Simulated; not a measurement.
# BaCuO6C2, r2SCAN: a self-consistent calculation at fixed positions

Program: an electronic-structure code (development build), plane waves with its own PAW datasets. The cell is a known structure type with other elements put in, at an estimated volume. It was generated, and needn't be a real material.

## Input

Lengths are in Å, energies in eV and positions fractional. Keys for the starting density, mixing and convergence are left out.

```yaml
crystal:
  lattice:
    - [5.02384138, 0.0, 0.0]
    - [-2.5119212, 4.35077724, 0.0]
    - [0.0, -2.9005148, 5.59204238]
  atoms:
    - { symbol: Ba, position: [0.5, 0.0, 0.5] }
    - { symbol: Cu, position: [0.0, 0.0, 0.0] }
    - { symbol: O, position: [0.1113, 0.22256, 0.77289] }
    - { symbol: O, position: [0.55033, 0.66163, 0.77289] }
    - { symbol: O, position: [0.11126, 0.66159, 0.77289] }
    - { symbol: O, position: [0.44967, 0.33841, 0.22711] }
    - { symbol: O, position: [0.88874, 0.77744, 0.22711] }
    - { symbol: O, position: [0.8887, 0.33837, 0.22711] }
    - { symbol: C, position: [0.26075, 0.5215, 0.78225] }
    - { symbol: C, position: [0.73925, 0.4785, 0.21775] }
kpoints:
  mp_grid: { grid: [4, 5, 3], shift: [0.0, 0.0, 0.0] }
magnetization:
  spin_polarized: false
scf:
  occupations: { method: tetrahedron }
  lower_state_search: "off"
hamiltonian:
  pseudopotentials: { kind: paw }
  xc: r2scan
basis:
  ecutwfc: 500
```

## Result

- Free energy: -16512.0252 eV per cell, -1651.2025 eV per atom (its zero depends on the PAW datasets)
- Valence electrons: 73
- k-points at the start of the run: 31
- Spin: not polarised

Electrons near each atom are the smooth valence density's integral over a sphere (radii in Å: Ba 1.40, Cu 1.40, O 0.95, C 1.06). The spheres may overlap, only waves up to 11 Å⁻¹ are summed, and the values aren't ionic charges.

| Atom | Electrons |
|---|---|
| Ba 1 | 7.29 |
| Cu 2 | 18.61 |
| O 3 | 6.01 |
| O 4 | 6.01 |
| O 5 | 6.01 |
| O 6 | 6.01 |
| O 7 | 6.01 |
| O 8 | 6.01 |
| C 9 | 6.09 |
| C 10 | 6.09 |

Long-wave Fourier components of the smooth valence density, as its integral over the cell times exp(-iG·r), in electrons:

| h k l | d, Å | Re | Im |
|---|---|---|---|
| 0 0 1 | 5.592 | 16.3 | 0.00 |
| 0 1 -1 | 4.212 | 16.5 | 0.00 |
| 1 -1 0 | 4.212 | 16.5 | 0.00 |
| 1 0 0 | 4.212 | 16.5 | 0.00 |
| 1 -1 1 | 3.862 | 6.86 | 0.00 |
| 0 1 0 | 3.862 | 6.86 | 0.00 |
| 1 0 -1 | 3.862 | 6.86 | 0.00 |
| 0 1 -2 | 3.019 | 31.3 | 0.00 |
| 1 -1 -1 | 3.019 | 31.3 | 0.00 |
| 1 0 1 | 3.019 | 31.3 | 0.00 |
| 0 0 2 | 2.796 | -11.2 | 0.00 |
| 0 1 1 | 2.657 | 2.97 | 0.00 |
| 1 0 -2 | 2.657 | 2.97 | 0.00 |
| 1 -1 2 | 2.657 | 2.97 | 0.00 |

This state isn't known to be the ground state.
